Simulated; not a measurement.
# K16F15O, PBE: a self-consistent calculation at fixed positions

Program: an electronic-structure code (development build), plane waves with its own PAW datasets. The cell is a crystal's, with a point defect. It was generated, and needn't be a real material.

## Input

Lengths are in Å, energies in eV and positions fractional. Keys for the starting density, mixing and convergence are left out.

```yaml
crystal:
  lattice:
    - [-5.3559504, 5.3559504, 5.3559504]
    - [5.3559504, -5.3559504, 5.3559504]
    - [5.3559504, 5.3559504, -5.3559504]
  atoms:
    - { symbol: K, position: [0.9933753, 0.9933753, 0.0] }
    - { symbol: K, position: [0.9933753, 0.25, 0.7433753] }
    - { symbol: K, position: [0.0, 0.5, 0.5] }
    - { symbol: K, position: [0.0, 0.75, 0.25] }
    - { symbol: K, position: [0.25, 0.9933753, 0.7433753] }
    - { symbol: K, position: [0.25, 0.25, 0.5] }
    - { symbol: K, position: [0.25, 0.5066247, 0.2566247] }
    - { symbol: K, position: [0.25, 0.75, 0.0] }
    - { symbol: K, position: [0.5, 0.0, 0.5] }
    - { symbol: K, position: [0.5066247, 0.25, 0.2566247] }
    - { symbol: K, position: [0.5066247, 0.5066247, 0.0] }
    - { symbol: K, position: [0.5, 0.75, 0.75] }
    - { symbol: K, position: [0.75, 0.0, 0.25] }
    - { symbol: K, position: [0.75, 0.25, 0.0] }
    - { symbol: K, position: [0.75, 0.5, 0.75] }
    - { symbol: K, position: [0.75, 0.75, 0.5] }
    - { symbol: F, position: [0.5, 0.5, 0.5] }
    - { symbol: F, position: [0.5, 0.75, 0.25] }
    - { symbol: F, position: [0.5, 0.0, 0.0] }
    - { symbol: F, position: [0.5, 0.25, 0.75] }
    - { symbol: F, position: [0.75, 0.5, 0.25] }
    - { symbol: F, position: [0.75, 0.75, 0.0] }
    - { symbol: F, position: [0.75, 0.0, 0.75] }
    - { symbol: F, position: [0.75, 0.25, 0.5] }
    - { symbol: F, position: [0.0, 0.5, 0.0] }
    - { symbol: F, position: [0.0, 0.75, 0.75] }
    - { symbol: F, position: [0.0, 0.0, 0.5] }
    - { symbol: F, position: [0.0, 0.25, 0.25] }
    - { symbol: F, position: [0.25, 0.5, 0.75] }
    - { symbol: F, position: [0.25, 0.75, 0.5] }
    - { symbol: F, position: [0.25, 0.0, 0.25] }
    - { symbol: O, position: [0.25, 0.25, 0.0], spin: 1.0 }
kpoints:
  mp_grid: { grid: [3, 3, 3], shift: [0.0, 0.0, 0.0] }
magnetization:
  spin_polarized: true
scf:
  occupations: { method: fermi_dirac }
hamiltonian:
  pseudopotentials: { kind: paw }
  xc: pbe
basis:
  ecutwfc: 420
```

## Result

- Free energy: -37335.8116 eV per cell, -1166.7441 eV per atom (its zero depends on the PAW datasets)
- Energy extrapolated to zero smearing: -37335.7917 eV per cell
- Valence electrons: 255
- k-points at the start of the run: 14 (the crystal's symmetry wasn't imposed)
- Spin: collinear

Electrons near each atom are the smooth valence density's integral over a sphere (radii in Å: K 1.40, F 0.96, O 0.95). The spheres may overlap, only waves up to 11 Å⁻¹ are summed, and the values aren't ionic charges. The spin moments are the program's own, from other spheres that don't overlap.

| Atom | Electrons | Spin moment, μB |
|---|---|---|
| K 1 | 7.87 | 0.01 |
| K 2 | 7.88 | 0.00 |
| K 3 | 7.87 | 0.00 |
| K 4 | 7.87 | 0.00 |
| K 5 | 7.88 | 0.00 |
| K 6 | 7.87 | 0.00 |
| K 7 | 7.88 | 0.00 |
| K 8 | 7.87 | 0.00 |
| K 9 | 7.87 | 0.00 |
| K 10 | 7.88 | 0.00 |
| K 11 | 7.87 | 0.01 |
| K 12 | 7.87 | 0.00 |
| K 13 | 7.87 | 0.00 |
| K 14 | 7.87 | 0.00 |
| K 15 | 7.87 | 0.00 |
| K 16 | 7.87 | 0.00 |
| F 17 | 6.69 | 0.00 |
| F 18 | 6.69 | 0.00 |
| F 19 | 6.69 | 0.00 |
| F 20 | 6.69 | 0.00 |
| F 21 | 6.69 | 0.00 |
| F 22 | 6.69 | 0.00 |
| F 23 | 6.69 | 0.00 |
| F 24 | 6.69 | 0.00 |
| F 25 | 6.69 | 0.00 |
| F 26 | 6.69 | 0.00 |
| F 27 | 6.69 | 0.00 |
| F 28 | 6.69 | 0.00 |
| F 29 | 6.69 | 0.00 |
| F 30 | 6.69 | 0.00 |
| F 31 | 6.69 | 0.00 |
| O 32 | 5.37 | 0.91 |

Long-wave Fourier components of the smooth valence density, as its integral over the cell times exp(-iG·r), in electrons:

| h k l | d, Å | Re | Im |
|---|---|---|---|
| 0 0 1 | 7.574 | -2.35 | 0.00 |
| 0 1 0 | 7.574 | 0.00 | 2.31 |
| 0 1 -1 | 7.574 | 0.00 | 2.31 |
| 1 0 0 | 7.574 | 0.00 | 2.31 |
| 1 0 -1 | 7.574 | 0.00 | 2.31 |
| 1 -1 0 | 7.574 | -2.35 | 0.00 |
| 1 1 -1 | 5.356 | 0.92 | 0.00 |
| 1 -1 1 | 5.356 | -1.08 | 0.00 |
| 1 -1 -1 | 5.356 | -1.08 | 0.00 |
| 0 1 1 | 4.373 | 0.00 | 2.16 |
| 0 1 -2 | 4.373 | 0.00 | 2.16 |
| 0 2 -1 | 4.373 | 2.08 | 0.00 |
| 1 0 1 | 4.373 | 0.00 | 2.16 |
| 1 0 -2 | 4.373 | 0.00 | 2.16 |

This state isn't known to be the ground state.
